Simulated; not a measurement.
# Nd2Mg10Ni2, r2SCAN: a self-consistent calculation at fixed positions

Program: an electronic-structure code (development build), plane waves with its own PAW datasets. The cell is a crystal's, with a point defect. It was generated, and needn't be a real material.

## Input

Lengths are in Å, energies in eV and positions fractional. Keys for the starting density, mixing and convergence are left out.

```yaml
crystal:
  lattice:
    - [4.586099, -0.004938, -0.00524]
    - [2.298552, -5.114792, -0.002916]
    - [0.016124, -0.000819, -14.110702]
  atoms:
    - { symbol: Nd, position: [0.608445, 0.776059, 0.750863] }
    - { symbol: Mg, position: [0.360078, 0.22469, 0.255815] }
    - { symbol: Ni, position: [0.34068, 0.342139, 0.750686] }
    - { symbol: Ni, position: [0.68828, 0.634035, 0.252293] }
    - { symbol: Mg, position: [0.905191, 0.207851, 0.857058] }
    - { symbol: Mg, position: [0.092442, 0.805452, 0.356749] }
    - { symbol: Mg, position: [0.095696, 0.806691, 0.141467] }
    - { symbol: Mg, position: [0.895004, 0.20416, 0.643138] }
    - { symbol: Nd, position: [0.199382, 0.574542, 0.926208] }
    - { symbol: Mg, position: [0.785027, 0.413438, 0.430917] }
    - { symbol: Mg, position: [0.791985, 0.402207, 0.072522] }
    - { symbol: Mg, position: [0.224365, 0.5767, 0.581822] }
    - { symbol: Mg, position: [0.466011, 0.010038, 0.995411] }
    - { symbol: Mg, position: [0.512919, 0.996569, 0.500904] }
kpoints:
  mp_grid: { grid: [4, 4, 2], shift: [0.0, 0.5, 0.0] }
magnetization:
  spin_polarized: false
scf:
  occupations: { method: fermi_dirac, width: 0.0586 }
  lower_state_search: standard
hamiltonian:
  pseudopotentials: { kind: paw }
  xc: r2scan
basis:
  ecutwfc: 500
```

## Result

- Free energy: -45638.5994 eV per cell, -3259.9000 eV per atom (its zero depends on the PAW datasets)
- Energy extrapolated to zero smearing: -45638.4096 eV per cell
- Valence electrons: 164
- k-points at the start of the run: 16
- Spin: not polarised

Electrons near each atom are the smooth valence density's integral over a sphere (radii in Å: Nd 1.40, Mg 1.40, Ni 1.38). The spheres may overlap, only waves up to 11 Å⁻¹ are summed, and the values aren't ionic charges.

| Atom | Electrons |
|---|---|
| Nd 1 | 11.51 |
| Mg 2 | 8.68 |
| Ni 3 | 17.53 |
| Ni 4 | 17.28 |
| Mg 5 | 9.01 |
| Mg 6 | 8.80 |
| Mg 7 | 8.82 |
| Mg 8 | 8.90 |
| Nd 9 | 11.65 |
| Mg 10 | 8.84 |
| Mg 11 | 8.88 |
| Mg 12 | 8.88 |
| Mg 13 | 8.90 |
| Mg 14 | 8.79 |

Long-wave Fourier components of the smooth valence density, as its integral over the cell times exp(-iG·r), in electrons:

| h k l | d, Å | Re | Im |
|---|---|---|---|
| 0 0 1 | 14.111 | 3.06 | 6.46 |
| 0 0 2 | 7.055 | -21.5 | 3.27 |
| 0 1 0 | 5.112 | -20.3 | -1.24 |
| 0 1 1 | 4.807 | 23.4 | -0.40 |
| 0 1 -1 | 4.806 | -25.6 | -0.34 |
| 0 0 3 | 4.704 | 2.39 | 1.01 |
| 1 1 0 | 4.188 | -7.94 | -1.61 |
| 1 0 0 | 4.181 | -7.88 | -0.64 |
| 0 1 2 | 4.140 | 12.8 | -1.36 |
| 0 1 -2 | 4.139 | 13.1 | -0.35 |
| 1 1 1 | 4.017 | -17.6 | -0.94 |
| 1 1 -1 | 4.012 | 16.3 | -0.53 |
| 1 0 1 | 4.011 | 17.7 | -7.95 |
| 1 0 -1 | 4.007 | -13.4 | 1.01 |

This state isn't known to be the ground state.
